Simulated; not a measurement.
# Ge2Sm2H2Yb, revPBE: a self-consistent calculation at fixed positions

Program: an electronic-structure code (development build), plane waves with its own PAW datasets. The cell is a stack of two films. It was generated, and needn't be a real material.

## Input

Lengths are in Å, energies in eV and positions fractional. Keys for the starting density, mixing and convergence are left out.

```yaml
crystal:
  lattice:
    - [3.970253, 0.063472, 0.011545]
    - [0.065066, 3.898438, 0.0568]
    - [0.030222, 0.14505, 10.028495]
  atoms:
    - { symbol: Ge, position: [0.858856, 0.428718, 0.156964] }
    - { symbol: Ge, position: [0.380137, 0.913298, 0.49487] }
    - { symbol: Sm, position: [0.373147, 0.941038, 0.160322] }
    - { symbol: Sm, position: [0.891526, 0.427873, 0.480513] }
    - { symbol: H, position: [0.930168, 0.244879, 0.942462] }
    - { symbol: H, position: [0.94423, 0.737295, 0.848503] }
    - { symbol: Yb, position: [0.43342, 0.239376, 0.756388] }
kpoints:
  mp_grid: { grid: [5, 5, 2], shift: [0.5, 0.0, 0.5] }
magnetization:
  spin_polarized: false
scf:
  occupations: { method: fermi_dirac }
  lower_state_search: "off"
hamiltonian:
  pseudopotentials: { kind: paw }
  xc: revpbe
basis:
  ecutwfc: 420
```

## Result

- Free energy: -38928.5860 eV per cell, -5561.2266 eV per atom (its zero depends on the PAW datasets)
- Energy extrapolated to zero smearing: -38927.7948 eV per cell
- Valence electrons: 86
- k-points at the start of the run: 25
- Spin: not polarised

Electrons near each atom are the smooth valence density's integral over a sphere (radii in Å: Ge 1.40, Sm 1.40, H 0.66, Yb 1.40). The spheres may overlap, only waves up to 11 Å⁻¹ are summed, and the values aren't ionic charges.

| Atom | Electrons |
|---|---|
| Ge 1 | 13.07 |
| Ge 2 | 13.14 |
| Sm 3 | 13.78 |
| Sm 4 | 13.81 |
| H 5 | 0.54 |
| H 6 | 0.53 |
| Yb 7 | 21.93 |

Long-wave Fourier components of the smooth valence density, as its integral over the cell times exp(-iG·r), in electrons:

| h k l | d, Å | Re | Im |
|---|---|---|---|
| 0 0 1 | 10.025 | -10.5 | -2.10 |
| 0 0 2 | 5.013 | -5.88 | -15.6 |
| 1 0 0 | 3.969 | -15.8 | -6.88 |
| 0 1 0 | 3.896 | 1.07 | -18.4 |
| 1 0 1 | 3.697 | 8.84 | -14.1 |
| 1 0 -1 | 3.683 | -7.90 | 18.0 |
| 0 1 1 | 3.667 | 16.2 | -0.70 |
| 0 1 -1 | 3.596 | -16.9 | -4.83 |
| 0 0 3 | 3.342 | -41.6 | -23.8 |
| 0 1 2 | 3.120 | 0.17 | 16.8 |
| 1 0 2 | 3.119 | 15.7 | 6.56 |
| 1 0 -2 | 3.104 | 14.9 | 4.28 |
| 0 1 -2 | 3.034 | -1.17 | 17.9 |
| 1 1 0 | 2.826 | -18.6 | -18.6 |

This state isn't known to be the ground state.
